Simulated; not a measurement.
# LaBi2O4I, a composed functional: a self-consistent calculation at fixed positions

Program: an electronic-structure code (development build), plane waves with its own PAW datasets. The cell is a known structure type with other elements put in, at an estimated volume, with no exact symmetry. It was generated, and needn't be a real material.

## Input

Lengths are in Å, energies in eV and positions fractional. Keys for the starting density, mixing and convergence are left out.

```yaml
crystal:
  lattice:
    - [4.07850797, -0.02252669, 0.10187084]
    - [-0.02252669, 4.04883766, -0.15868327]
    - [0.24585506, -0.38296486, 9.69737601]
  atoms:
    - { symbol: La, position: [0.923494, 0.982165, 0.037789] }
    - { symbol: Bi, position: [0.564475, 0.477782, 0.73149] }
    - { symbol: Bi, position: [0.508076, 0.474065, 0.268948] }
    - { symbol: O, position: [0.521902, 0.053784, 0.827776] }
    - { symbol: O, position: [0.057088, 0.504813, 0.831159] }
    - { symbol: O, position: [0.418631, 0.984442, 0.182776] }
    - { symbol: O, position: [0.018373, 0.481666, 0.155545] }
    - { symbol: I, position: [0.022173, 0.001615, 0.534976] }
kpoints:
  mp_grid: { grid: [5, 5, 2], shift: [0.0, 0.0, 0.5] }
magnetization:
  spin_polarized: false
scf:
  occupations: { method: gaussian, width: 0.0298 }
  lower_state_search: "off"
hamiltonian:
  pseudopotentials: { kind: paw }
  xc: { exchange: { rpbe: 0.83, slater: 0.17 }, correlation: lyp }
basis:
  ecutwfc: 420
```

## Result

- Free energy: -40606.9984 eV per cell, -5075.8748 eV per atom (its zero depends on the PAW datasets)
- Energy extrapolated to zero smearing: -40606.9984 eV per cell
- Valence electrons: 82
- k-points at the start of the run: 25
- Spin: not polarised

Electrons near each atom are the smooth valence density's integral over a sphere (radii in Å: La 1.40, Bi 1.40, O 0.95, I 1.40). The spheres may overlap, only waves up to 11 Å⁻¹ are summed, and the values aren't ionic charges.

| Atom | Electrons |
|---|---|
| La 1 | 8.23 |
| Bi 2 | 12.85 |
| Bi 3 | 12.71 |
| O 4 | 5.66 |
| O 5 | 5.61 |
| O 6 | 5.71 |
| O 7 | 5.70 |
| I 8 | 15.14 |

Long-wave Fourier components of the smooth valence density, as the integral over the cell of the density times exp(-iG·r), in electrons:

| h k l | d, Å | Re | Im |
|---|---|---|---|
| 0 0 1 | 9.666 | 1.84 | 1.49 |
| 0 0 2 | 4.833 | -14.7 | -8.78 |
| 1 0 0 | 4.074 | -1.04 | 1.24 |
| 0 1 0 | 4.039 | -1.54 | -4.11 |
| 0 1 -1 | 3.835 | -6.29 | -0.40 |
| 1 0 1 | 3.823 | -7.69 | 3.47 |
| 1 0 -1 | 3.689 | 0.50 | -0.05 |
| 0 1 1 | 3.627 | -3.73 | 0.73 |
| 0 1 -2 | 3.226 | 27.2 | 9.52 |
| 0 0 3 | 3.222 | -17.9 | 3.33 |
| 1 0 2 | 3.194 | 29.6 | -8.69 |
| 1 0 -2 | 3.042 | 28.9 | 6.58 |
| 0 1 2 | 2.987 | 27.6 | -2.42 |
| 1 -1 0 | 2.880 | 10.0 | -5.59 |

This state isn't known to be the ground state.
